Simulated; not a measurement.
# PbOYb3TmInNi4, RPBE +U: a self-consistent calculation at fixed positions

Program: an electronic-structure code (development build), plane waves with its own PAW datasets. The cell is a stack of two films. It was generated, and needn't be a real material.

## Input

Lengths are in Å, energies in eV and positions fractional. Keys for the starting density, mixing and convergence are left out.

```yaml
crystal:
  lattice:
    - [4.774134, 0.087449, 0.067206]
    - [0.087449, 4.87, -0.00743]
    - [0.126693, -0.014006, 9.18958]
  atoms:
    - { symbol: Pb, position: [0.438839, 0.145767, 0.399816] }
    - { symbol: O, position: [0.980169, 0.629315, 0.146948] }
    - { symbol: Yb, position: [0.41324, 0.674583, 0.140448], spin: 1.0 }
    - { symbol: Yb, position: [0.876799, 0.104908, 0.131312], spin: 1.0 }
    - { symbol: Yb, position: [0.952398, 0.622444, 0.399422], spin: 1.0 }
    - { symbol: Tm, position: [0.591884, 0.765922, 0.639484], spin: 2.0 }
    - { symbol: In, position: [0.606275, 0.33262, 0.828846] }
    - { symbol: Ni, position: [0.086923, 0.549308, 0.728349], spin: 2.0 }
    - { symbol: Ni, position: [0.108739, 0.071041, 0.722251], spin: 2.0 }
    - { symbol: Ni, position: [0.384455, 0.889505, 0.880635], spin: 2.0 }
    - { symbol: Ni, position: [0.788788, 0.827926, 0.903218], spin: 2.0 }
kpoints:
  mp_grid: { grid: [4, 4, 2], shift: [0.0, 0.0, 0.5] }
magnetization:
  spin_polarized: true
scf:
  occupations: { method: fermi_dirac }
hamiltonian:
  pseudopotentials: { kind: paw }
  xc: rpbe
  hubbard:
    projectors: all-electron-ortho-atomic
    sites:
      - { species: Tm, l: f, u_eff: 5.06 }
      - { species: Yb, l: f, u_eff: 6.48 }
basis:
  ecutwfc: 420
```

## Result

- Free energy: -95818.8806 eV per cell, -8710.8073 eV per atom (its zero depends on the PAW datasets)
- Energy extrapolated to zero smearing: -95818.7435 eV per cell
- Valence electrons: 200
- k-points at the start of the run: 16
- Spin: collinear
- Total spin moment of the cell: about 1.5 μB

Electrons near each atom are the smooth valence density's integral over a sphere (radii in Å: Pb 1.40, O 0.95, Yb 1.40, Tm 1.40, In 1.40, Ni 1.38). The spheres may overlap, only waves up to 11 Å⁻¹ are summed, and the values aren't ionic charges. The spin moments are the program's own, from other spheres that don't overlap.

| Atom | Electrons | Spin moment, μB |
|---|---|---|
| Pb 1 | 12.17 | 0.00 |
| O 2 | 5.68 | 0.00 |
| Yb 3 | 22.40 | 0.00 |
| Yb 4 | 22.25 | 0.00 |
| Yb 5 | 22.20 | 0.00 |
| Tm 6 | 21.30 | 1.08 |
| In 7 | 11.67 | 0.00 |
| Ni 8 | 17.68 | 0.09 |
| Ni 9 | 17.71 | 0.16 |
| Ni 10 | 18.41 | 0.16 |
| Ni 11 | 18.21 | 0.17 |

Long-wave Fourier components of the smooth valence density, as its integral over the cell times exp(-iG·r), in electrons:

| h k l | d, Å | Re | Im |
|---|---|---|---|
| 0 0 1 | 9.187 | 18.0 | 23.6 |
| 0 1 0 | 4.868 | 11.0 | 48.1 |
| 1 0 0 | 4.770 | 5.62 | 9.61 |
| 0 0 2 | 4.593 | -30.1 | -5.05 |
| 0 1 -1 | 4.308 | 28.5 | -7.75 |
| 0 1 1 | 4.294 | 11.2 | 15.8 |
| 1 0 1 | 4.283 | -1.58 | -0.83 |
| 1 0 -1 | 4.186 | -15.3 | 11.9 |
| 1 1 0 | 3.471 | -13.4 | -8.70 |
| 1 0 2 | 3.356 | -14.4 | 16.6 |
| 0 1 -2 | 3.347 | 1.99 | 4.49 |
| 1 -1 0 | 3.347 | -6.35 | 17.5 |
| 0 1 2 | 3.334 | 8.49 | 7.57 |
| 1 1 1 | 3.266 | 54.6 | -24.2 |

This state isn't known to be the ground state. An open f shell has many self-consistent states, and a run often ends in a higher one.
